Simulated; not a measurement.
# Th2Zn4, PBE0: a self-consistent calculation at fixed positions

Program: an electronic-structure code (development build), plane waves with its own PAW datasets. The cell is a known structure type with other elements put in, at an estimated volume. It was generated, and needn't be a real material.

## Input

Lengths are in Å, energies in eV and positions fractional. Keys for the starting density, mixing and convergence are left out.

```yaml
crystal:
  lattice:
    - [0.0, 3.982671, 3.982671]
    - [3.982671, 0.0, 3.982671]
    - [3.982671, 3.982671, 0.0]
  atoms:
    - { symbol: Th, position: [0.0, 0.0, 0.0] }
    - { symbol: Th, position: [0.25, 0.25, 0.25] }
    - { symbol: Zn, position: [0.625, 0.625, 0.625] }
    - { symbol: Zn, position: [0.125, 0.625, 0.625] }
    - { symbol: Zn, position: [0.625, 0.625, 0.125] }
    - { symbol: Zn, position: [0.625, 0.125, 0.625] }
kpoints:
  mp_grid: { grid: [2, 2, 2], shift: [0, 0, 0] }
magnetization:
  spin_polarized: false
scf:
  occupations: { method: fermi_dirac }
hamiltonian:
  pseudopotentials: { kind: paw }
  xc: pbe0
basis:
  ecutwfc: 420
```

## Result

The hybrid ran on the mesh above. Its free energy and density were then corrected to a 4×4×4 mesh, by adding the change that a PBE run showed between the two meshes.

- Free energy: -39742.4056 eV per cell, -6623.7343 eV per atom (its zero depends on the PAW datasets)
- Valence electrons: 72
- k-points at the start of the run: 3
- Spin: not polarised

Electrons near each atom are the smooth valence density's integral over a sphere (radii in Å: Th 1.40, Zn 1.40). The spheres may overlap, only waves up to 11 Å⁻¹ are summed, and the values aren't ionic charges.

| Atom | Electrons |
|---|---|
| Th 1 | 8.55 |
| Th 2 | 8.55 |
| Zn 3 | 11.22 |
| Zn 4 | 11.22 |
| Zn 5 | 11.22 |
| Zn 6 | 11.22 |

Long-wave Fourier components of the smooth valence density, as the integral over the cell of the density times exp(-iG·r), in electrons:

| h k l | d, Å | Re | Im |
|---|---|---|---|
| 0 0 1 | 4.599 | -7.30 | 7.30 |
| 0 1 0 | 4.599 | -7.30 | 7.30 |
| 1 0 0 | 4.599 | -7.30 | 7.30 |
| 1 1 1 | 4.599 | -7.30 | -7.30 |
| 1 2 1 | 2.816 | 6.30 | 0.00 |
| 2 1 1 | 2.816 | 6.30 | 0.00 |
| 0 1 -1 | 2.816 | 6.30 | 0.00 |
| 1 0 -1 | 2.816 | 6.30 | 0.00 |
| 1 1 2 | 2.816 | 6.30 | 0.00 |
| 1 -1 0 | 2.816 | 6.30 | 0.00 |
| 1 1 -1 | 2.402 | 12.5 | -12.5 |
| 1 2 0 | 2.402 | 12.5 | 12.5 |
| 2 1 0 | 2.402 | 12.5 | 12.5 |
| 2 2 1 | 2.402 | 12.5 | -12.5 |

This state isn't known to be the ground state.
